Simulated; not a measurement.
# Ti4Si8, PBE: a self-consistent calculation at fixed positions

Program: an electronic-structure code (development build), plane waves with its own PAW datasets. The cell is disordered. It was generated, and needn't be a real material.

## Input

Lengths are in Å, energies in eV and positions fractional. Keys for the starting density, mixing and convergence are left out.

```yaml
crystal:
  lattice:
    - [6.608946, 1.004506, -0.852742]
    - [1.259604, 5.469121, 0.178961]
    - [-1.22962, -0.323576, 5.559451]
  atoms:
    - { symbol: Ti, position: [0.233565, 0.239118, 0.72243] }
    - { symbol: Ti, position: [0.42228, 0.83752, 0.420786] }
    - { symbol: Ti, position: [0.02309, 0.90104, 0.808903] }
    - { symbol: Ti, position: [0.04288, 0.286824, 0.169607] }
    - { symbol: Si, position: [0.643533, 0.446505, 0.216985] }
    - { symbol: Si, position: [0.650953, 0.221415, 0.863826] }
    - { symbol: Si, position: [0.399206, 0.388813, 0.435838] }
    - { symbol: Si, position: [0.893577, 0.627318, 0.454919] }
    - { symbol: Si, position: [0.770576, 0.511856, 0.741389] }
    - { symbol: Si, position: [0.533396, 0.101883, 0.167771] }
    - { symbol: Si, position: [0.455791, 0.765746, 0.90428] }
    - { symbol: Si, position: [0.811624, 0.786097, 0.060667] }
kpoints:
  mp_grid: { grid: [3, 4, 4], shift: [0.0, 0.0, 0.5] }
magnetization:
  spin_polarized: false
scf:
  occupations: { method: fermi_dirac }
  lower_state_search: "off"
hamiltonian:
  pseudopotentials: { kind: paw }
  xc: pbe
basis:
  ecutwfc: 420
```

## Result

- Free energy: -15082.0265 eV per cell, -1256.8355 eV per atom (its zero depends on the PAW datasets)
- Energy extrapolated to zero smearing: -15081.8586 eV per cell
- Valence electrons: 80
- k-points at the start of the run: 24
- Spin: not polarised

Electrons near each atom are the smooth valence density's integral over a sphere (radii in Å: Ti 1.40, Si 1.40). The spheres may overlap, only waves up to 11 Å⁻¹ are summed, and the values aren't ionic charges.

| Atom | Electrons |
|---|---|
| Ti 1 | 11.03 |
| Ti 2 | 10.99 |
| Ti 3 | 10.88 |
| Ti 4 | 11.06 |
| Si 5 | 4.07 |
| Si 6 | 3.97 |
| Si 7 | 3.63 |
| Si 8 | 3.92 |
| Si 9 | 3.90 |
| Si 10 | 4.06 |
| Si 11 | 3.84 |
| Si 12 | 4.03 |

Long-wave Fourier components of the smooth valence density, as its integral over the cell times exp(-iG·r), in electrons:

| h k l | d, Å | Re | Im |
|---|---|---|---|
| 1 0 0 | 5.908 | 4.46 | -9.32 |
| 0 0 1 | 5.347 | 1.11 | 4.07 |
| 0 1 0 | 5.227 | 6.12 | -4.78 |
| 1 1 0 | 4.879 | -8.07 | -13.8 |
| 1 0 -1 | 4.877 | 5.80 | 0.06 |
| 1 1 -1 | 4.096 | 13.6 | 0.70 |
| 0 1 1 | 3.853 | 0.54 | 0.33 |
| 0 1 -1 | 3.633 | 1.83 | -12.3 |
| 1 0 1 | 3.426 | 15.5 | 11.0 |
| 1 -1 0 | 3.361 | 7.12 | 2.24 |
| 1 1 1 | 3.255 | -6.21 | 7.59 |
| 1 -1 -1 | 3.200 | -7.14 | -14.5 |
| 2 1 -1 | 3.151 | 13.7 | -18.0 |
| 2 1 0 | 3.090 | -4.93 | 9.67 |

This state isn't known to be the ground state.
